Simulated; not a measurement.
# La2Fe2As2O2, PBE with spin-orbit coupling: a self-consistent calculation at fixed positions

Program: an electronic-structure code (development build), plane waves with its own PAW datasets. The cell matches entry 4107570 of the Crystallography Open Database, at 0.999 times its volume per atom.

## Input

Lengths are in Å, energies in eV and positions fractional. Keys for the starting density, mixing and convergence are left out.

```yaml
crystal:
  lattice:
    - [4.033456, 0.0, 0.0]
    - [0.0, 4.033456, 0.0]
    - [0.0, 0.0, 8.73684]
  atoms:
    - { symbol: La, position: [0.25, 0.25, 0.14154] }
    - { symbol: La, position: [0.75, 0.75, 0.85846] }
    - { symbol: Fe, position: [0.75, 0.25, 0.5], spin: 4, spin_axis: [0.0, 0.0, 1.0] }
    - { symbol: Fe, position: [0.25, 0.75, 0.5], spin: -4, spin_axis: [0.0, 0.0, 1.0] }
    - { symbol: As, position: [0.25, 0.25, 0.6512] }
    - { symbol: As, position: [0.75, 0.75, 0.3488] }
    - { symbol: O, position: [0.75, 0.25, 0.0] }
    - { symbol: O, position: [0.25, 0.75, 0.0] }
kpoints:
  mp_grid: { grid: [5, 5, 2], shift: [0.5, 0.5, 0.0] }
magnetization:
  noncollinear: true
  spin_orbit: true
scf:
  occupations: { method: methfessel_paxton, width: 0.0283 }
hamiltonian:
  pseudopotentials: { kind: paw_fr }
  xc: pbe
basis:
  ecutwfc: 420
```

## Result

- Free energy: -32329.0244 eV per cell, -4041.1281 eV per atom (its zero depends on the PAW datasets)
- Energy extrapolated to zero smearing: -32329.0240 eV per cell
- Valence electrons: 96
- k-points at the start of the run: 12
- Spin: spinor wavefunctions
- Total spin moment of the cell: about (0.0, 0.0, 0.0) μB

Electrons near each atom are the smooth valence density's integral over a sphere (radii in Å: La 1.40, Fe 1.40, As 1.40, O 0.95). The spheres may overlap, only waves up to 11 Å⁻¹ are summed, and the values aren't ionic charges. The spin moments are the program's own, under a smooth weight round each atom that overlaps its neighbours', so an atom can show some of a neighbour's spin and they needn't add up to the total.

| Atom | Electrons | Spin moment (x, y, z), μB |
|---|---|---|
| La 1 | 8.32 | 0.00, 0.00, 0.00 |
| La 2 | 8.32 | 0.00, 0.00, 0.00 |
| Fe 3 | 15.74 | 0.00, 0.00, 1.86 |
| Fe 4 | 15.74 | 0.00, 0.00, -1.86 |
| As 5 | 14.34 | 0.00, 0.00, 0.00 |
| As 6 | 14.34 | 0.00, 0.00, 0.00 |
| O 7 | 5.72 | 0.00, 0.00, -0.01 |
| O 8 | 5.72 | 0.00, 0.00, 0.01 |

Long-wave Fourier components of the smooth valence density, as its integral over the cell times exp(-iG·r), in electrons:

| h k l | d, Å | Re | Im |
|---|---|---|---|
| 0 0 1 | 8.737 | -23.4 | 0.00 |
| 0 0 2 | 4.368 | 27.1 | 0.00 |
| 0 1 1 | 3.662 | 10.0 | 0.00 |
| 0 1 -1 | 3.662 | -10.0 | 0.00 |
| 1 0 1 | 3.662 | 10.0 | 0.00 |
| 1 0 -1 | 3.662 | -10.0 | 0.00 |
| 0 1 2 | 2.963 | -26.7 | 0.00 |
| 0 1 -2 | 2.963 | 26.7 | 0.00 |
| 1 0 2 | 2.963 | -26.7 | 0.00 |
| 1 0 -2 | 2.963 | 26.7 | 0.00 |
| 0 0 3 | 2.912 | -1.39 | 0.00 |
| 1 1 0 | 2.852 | 4.10 | 0.00 |
| 1 -1 0 | 2.852 | -4.10 | 0.00 |
| 1 1 1 | 2.711 | -6.34 | 0.00 |

This state isn't known to be the ground state.
